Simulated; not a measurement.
# Si2OK2Rb2, r2SCAN: a self-consistent calculation at fixed positions

Program: an electronic-structure code (development build), plane waves with its own PAW datasets. The cell is a known structure type with other elements put in, at an estimated volume. It was generated, and needn't be a real material.

## Input

Lengths are in Å, energies in eV and positions fractional. Keys for the starting density, mixing and convergence are left out.

```yaml
crystal:
  lattice:
    - [2.926393, 5.068659, 0.0]
    - [-2.926393, 5.068659, 0.0]
    - [0.0, 0.0, 7.890346]
  atoms:
    - { symbol: Si, position: [0.0, 0.0, 0.28] }
    - { symbol: Si, position: [0.0, 0.0, 0.72] }
    - { symbol: O, position: [0.0, 0.0, 0.5] }
    - { symbol: K, position: [0.3333, 0.3334, 0.5] }
    - { symbol: K, position: [0.6667, 0.6666, 0.5] }
    - { symbol: Rb, position: [0.3333, 0.3334, 0.0] }
    - { symbol: Rb, position: [0.6667, 0.6666, 0.0] }
kpoints:
  mp_grid: { grid: [4, 4, 3], shift: [0.0, 0.0, 0.5] }
magnetization:
  spin_polarized: false
scf:
  occupations: { method: cold, width: 0.0407 }
  lower_state_search: "off"
hamiltonian:
  pseudopotentials: { kind: paw }
  xc: r2scan
basis:
  ecutwfc: 500
```

## Result

- Free energy: -11486.6677 eV per cell, -1640.9525 eV per atom (its zero depends on the PAW datasets)
- Energy extrapolated to zero smearing: -11486.6662 eV per cell
- Valence electrons: 50
- k-points at the start of the run: 14
- Spin: not polarised

Electrons near each atom are the smooth valence density's integral over a sphere (radii in Å: Si 1.40, O 0.95, K 1.40, Rb 1.40). The spheres may overlap, only waves up to 11 Å⁻¹ are summed, and the values aren't ionic charges.

| Atom | Electrons |
|---|---|
| Si 1 | 3.53 |
| Si 2 | 3.53 |
| O 3 | 5.80 |
| K 4 | 7.83 |
| K 5 | 7.83 |
| Rb 6 | 7.47 |
| Rb 7 | 7.47 |

Long-wave Fourier components of the smooth valence density, as its integral over the cell times exp(-iG·r), in electrons:

| h k l | d, Å | Re | Im |
|---|---|---|---|
| 0 0 1 | 7.890 | -7.44 | 0.00 |
| 0 1 0 | 5.069 | -2.77 | 0.00 |
| 1 0 0 | 5.069 | -2.75 | 0.00 |
| 1 1 0 | 5.069 | -2.75 | 0.00 |
| 0 1 1 | 4.265 | -5.36 | 0.00 |
| 0 1 -1 | 4.265 | -5.36 | 0.00 |
| 1 0 1 | 4.265 | -5.36 | 0.00 |
| 1 0 -1 | 4.265 | -5.36 | 0.00 |
| 1 1 1 | 4.265 | -5.36 | 0.00 |
| 1 1 -1 | 4.265 | -5.36 | 0.00 |
| 0 0 2 | 3.945 | 23.9 | 0.00 |
| 0 1 2 | 3.113 | -7.18 | 0.00 |
| 0 1 -2 | 3.113 | -7.18 | 0.00 |
| 1 0 2 | 3.113 | -7.17 | 0.00 |

This state isn't known to be the ground state.
